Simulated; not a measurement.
# Mg2Pb2Li4, a composed functional: a self-consistent calculation at fixed positions

Program: an electronic-structure code (development build), plane waves with its own PAW datasets. The cell is disordered. It was generated, and needn't be a real material.

## Input

Lengths are in Å, energies in eV and positions fractional. Keys for the starting density, mixing and convergence are left out.

```yaml
crystal:
  lattice:
    - [5.76837, 0.008055, 0.69492]
    - [-0.184386, 5.087784, -0.120102]
    - [0.381852, 0.714569, 5.52155]
  atoms:
    - { symbol: Mg, position: [0.085176, 0.567143, 0.085572] }
    - { symbol: Mg, position: [0.618247, 0.274825, 0.330047] }
    - { symbol: Pb, position: [0.508061, 0.784929, 0.189306] }
    - { symbol: Pb, position: [0.939008, 0.077319, 0.941056] }
    - { symbol: Li, position: [0.632312, 0.428436, 0.781271] }
    - { symbol: Li, position: [0.192311, 0.528092, 0.587846] }
    - { symbol: Li, position: [0.461598, 0.901486, 0.712913] }
    - { symbol: Li, position: [0.888384, 0.862077, 0.447857] }
kpoints:
  mp_grid: { grid: [3, 4, 4], shift: [0.5, 0.5, 0.0] }
magnetization:
  spin_polarized: false
scf:
  occupations: { method: fermi_dirac }
  lower_state_search: "off"
hamiltonian:
  pseudopotentials: { kind: paw }
  xc:
    exchange: { pbe: { weight: 1.0, kappa: 0.983, mu: 0.1873 } }
    correlation: lyp
basis:
  ecutwfc: 420
```

## Result

- Free energy: -28338.3047 eV per cell, -3542.2881 eV per atom (its zero depends on the PAW datasets)
- Energy extrapolated to zero smearing: -28338.2581 eV per cell
- Valence electrons: 60
- k-points at the start of the run: 24
- Spin: not polarised

Electrons near each atom are the smooth valence density's integral over a sphere (radii in Å: Mg 1.40, Pb 1.40, Li 1.40). The spheres may overlap, only waves up to 11 Å⁻¹ are summed, and the values aren't ionic charges.

| Atom | Electrons |
|---|---|
| Mg 1 | 9.01 |
| Mg 2 | 9.07 |
| Pb 3 | 12.28 |
| Pb 4 | 12.22 |
| Li 5 | 2.67 |
| Li 6 | 2.69 |
| Li 7 | 2.74 |
| Li 8 | 2.69 |

Long-wave Fourier components of the smooth valence density, as the integral over the cell of the density times exp(-iG·r), in electrons:

| h k l | d, Å | Re | Im |
|---|---|---|---|
| 1 0 0 | 5.699 | -1.03 | 6.88 |
| 0 0 1 | 5.449 | 13.5 | -13.2 |
| 0 1 0 | 5.058 | 1.97 | 3.23 |
| 1 0 1 | 4.379 | 14.2 | 9.09 |
| 0 1 1 | 3.931 | 7.87 | 7.75 |
| 1 -1 0 | 3.896 | -8.12 | 11.1 |
| 1 1 0 | 3.679 | 8.45 | 3.16 |
| 1 0 -1 | 3.608 | 8.73 | -11.2 |
| 0 1 -1 | 3.517 | -2.27 | -0.50 |
| 1 1 1 | 3.387 | 3.16 | -1.59 |
| 1 -1 1 | 3.239 | 0.04 | 18.9 |
| 1 -1 -1 | 3.103 | -0.67 | 2.43 |
| 2 0 0 | 2.849 | 16.5 | -9.13 |
| 1 1 -1 | 2.795 | -1.56 | -5.25 |

This state isn't known to be the ground state.
